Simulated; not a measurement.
# Sb3Au, a composed functional: a self-consistent calculation at fixed positions

Program: an electronic-structure code (development build), plane waves with its own PAW datasets. The cell is strained, with displaced atoms. It was generated, and needn't be a real material.

## Input

Lengths are in Å, energies in eV and positions fractional. Keys for the starting density, mixing and convergence are left out.

```yaml
crystal:
  lattice:
    - [-2.998333, 3.061741, 3.070738]
    - [3.044365, -3.018348, 3.073376]
    - [2.984219, 3.004234, -3.027344]
  atoms:
    - { symbol: Sb, position: [0.064987, 0.518508, 0.581001] }
    - { symbol: Sb, position: [0.555763, 0.009108, 0.511605] }
    - { symbol: Sb, position: [0.463386, 0.5633, 0.986254] }
    - { symbol: Au, position: [0.051935, 0.052064, 0.009552] }
kpoints:
  mp_grid: { grid: [4, 4, 4], shift: [0.0, 0.0, 0.0] }
magnetization:
  spin_polarized: false
scf:
  occupations: { method: gaussian, width: 0.0272 }
  lower_state_search: "off"
hamiltonian:
  pseudopotentials: { kind: paw }
  xc:
    exchange: { pbe: { weight: 1.0, kappa: 1.292, mu: 0.219 } }
    correlation: lda
basis:
  ecutwfc: 420
```

## Result

- Free energy: -32895.9058 eV per cell, -8223.9765 eV per atom (its zero depends on the PAW datasets)
- Energy extrapolated to zero smearing: -32895.9051 eV per cell
- Valence electrons: 64
- k-points at the start of the run: 36
- Spin: not polarised

Electrons near each atom are the smooth valence density's integral over a sphere (radii in Å: Sb 1.40, Au 1.40). The spheres may overlap, only waves up to 11 Å⁻¹ are summed, and the values aren't ionic charges.

| Atom | Electrons |
|---|---|
| Sb 1 | 13.37 |
| Sb 2 | 13.09 |
| Sb 3 | 13.43 |
| Au 4 | 17.76 |

Long-wave Fourier components of the smooth valence density, as its integral over the cell times exp(-iG·r), in electrons:

| h k l | d, Å | Re | Im |
|---|---|---|---|
| 1 0 0 | 4.347 | 2.94 | -7.97 |
| 0 1 0 | 4.336 | 3.71 | 0.25 |
| 1 -1 0 | 4.286 | 2.46 | 13.0 |
| 0 1 -1 | 4.286 | 3.53 | 5.41 |
| 1 0 -1 | 4.270 | 2.76 | -9.68 |
| 0 0 1 | 4.265 | 5.04 | 6.34 |
| 1 1 -1 | 3.072 | 36.3 | -12.1 |
| 1 -1 1 | 3.033 | 33.3 | -4.44 |
| 1 -1 -1 | 3.014 | 36.9 | 5.30 |
| 1 1 0 | 2.518 | 1.77 | -0.41 |
| 0 2 -1 | 2.498 | -1.92 | -13.1 |
| 2 0 -1 | 2.496 | 1.80 | 4.03 |
| 1 0 1 | 2.493 | 4.14 | -3.09 |
| 2 -1 0 | 2.488 | 4.55 | -8.39 |

This state isn't known to be the ground state.
